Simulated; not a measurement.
# F2Eu2Cu2S2, LDA +U: a self-consistent calculation at fixed positions

Program: an electronic-structure code (development build), plane waves with its own PAW datasets. The cell is a known structure type with other elements put in, at an estimated volume. It was generated, and needn't be a real material.

## Input

Lengths are in Å, energies in eV and positions fractional. Keys for the starting density, mixing and convergence are left out.

```yaml
crystal:
  lattice:
    - [4.035577, 0.0, 0.0]
    - [0.0, 4.035577, 0.0]
    - [0.0, 0.0, 8.768452]
  atoms:
    - { symbol: F, position: [0.25, 0.75, 0.5], spin: 0.0 }
    - { symbol: F, position: [0.75, 0.25, 0.5], spin: 0.0 }
    - { symbol: Eu, position: [0.25, 0.25, 0.1635], spin: 7.0 }
    - { symbol: Eu, position: [0.75, 0.75, 0.8365], spin: -7.0 }
    - { symbol: Cu, position: [0.25, 0.75, 0.0], spin: 1.0 }
    - { symbol: Cu, position: [0.75, 0.25, 0.0], spin: -1.0 }
    - { symbol: S, position: [0.25, 0.25, 0.6698], spin: 0.0 }
    - { symbol: S, position: [0.75, 0.75, 0.3302], spin: 0.0 }
kpoints:
  mp_grid: { grid: [5, 5, 2], shift: [0.5, 0.5, 0.0] }
magnetization:
  spin_polarized: true
scf:
  occupations: { method: fermi_dirac }
hamiltonian:
  pseudopotentials: { kind: paw }
  xc: lda
  hubbard:
    projectors: all-electron-ortho-atomic
    sites:
      - { species: Cu, l: d, u_eff: 3.04 }
      - { species: Eu, l: f, u_eff: 3.82 }
    double_counting: amf
basis:
  ecutwfc: 420
```

## Result

- Free energy: -33564.4861 eV per cell, -4195.5608 eV per atom (its zero depends on the PAW datasets)
- Energy extrapolated to zero smearing: -33564.3100 eV per cell
- Valence electrons: 98
- k-points at the start of the run: 26 (the crystal's symmetry wasn't imposed)
- Spin: collinear
- Total spin moment of the cell: about -0.8 μB

Electrons near each atom are the smooth valence density's integral over a sphere (radii in Å: F 0.96, Eu 1.40, Cu 1.40, S 1.32). The spheres may overlap, only waves up to 11 Å⁻¹ are summed, and the values aren't ionic charges. The spin moments are the program's own, from other spheres that don't overlap.

| Atom | Electrons | Spin moment, μB |
|---|---|---|
| F 1 | 6.52 | -0.12 |
| F 2 | 6.52 | -0.12 |
| Eu 3 | 14.97 | 1.60 |
| Eu 4 | 14.97 | -1.60 |
| Cu 5 | 18.89 | -0.01 |
| Cu 6 | 18.89 | -0.01 |
| S 7 | 4.85 | -0.17 |
| S 8 | 4.85 | -0.19 |

Long-wave Fourier components of the smooth valence density, as its integral over the cell times exp(-iG·r), in electrons:

| h k l | d, Å | Re | Im |
|---|---|---|---|
| 0 0 1 | 8.768 | 33.8 | 0.00 |
| 0 0 2 | 4.384 | 29.9 | 0.00 |
| 0 1 1 | 3.666 | -13.2 | 0.00 |
| 0 1 -1 | 3.666 | 13.2 | 0.00 |
| 1 0 1 | 3.666 | -13.2 | 0.00 |
| 1 0 -1 | 3.666 | 13.2 | 0.00 |
| 0 1 2 | 2.969 | -21.0 | 0.00 |
| 0 1 -2 | 2.969 | 21.0 | 0.00 |
| 1 0 2 | 2.969 | -21.0 | 0.00 |
| 1 0 -2 | 2.969 | 21.0 | 0.00 |
| 0 0 3 | 2.923 | 4.02 | 0.00 |
| 1 1 0 | 2.854 | 16.2 | 0.00 |
| 1 -1 0 | 2.854 | -16.2 | 0.00 |
| 1 1 1 | 2.713 | 10.3 | 0.00 |

A later search on this cell and these settings reached a lower state, so the state above isn't the ground state.
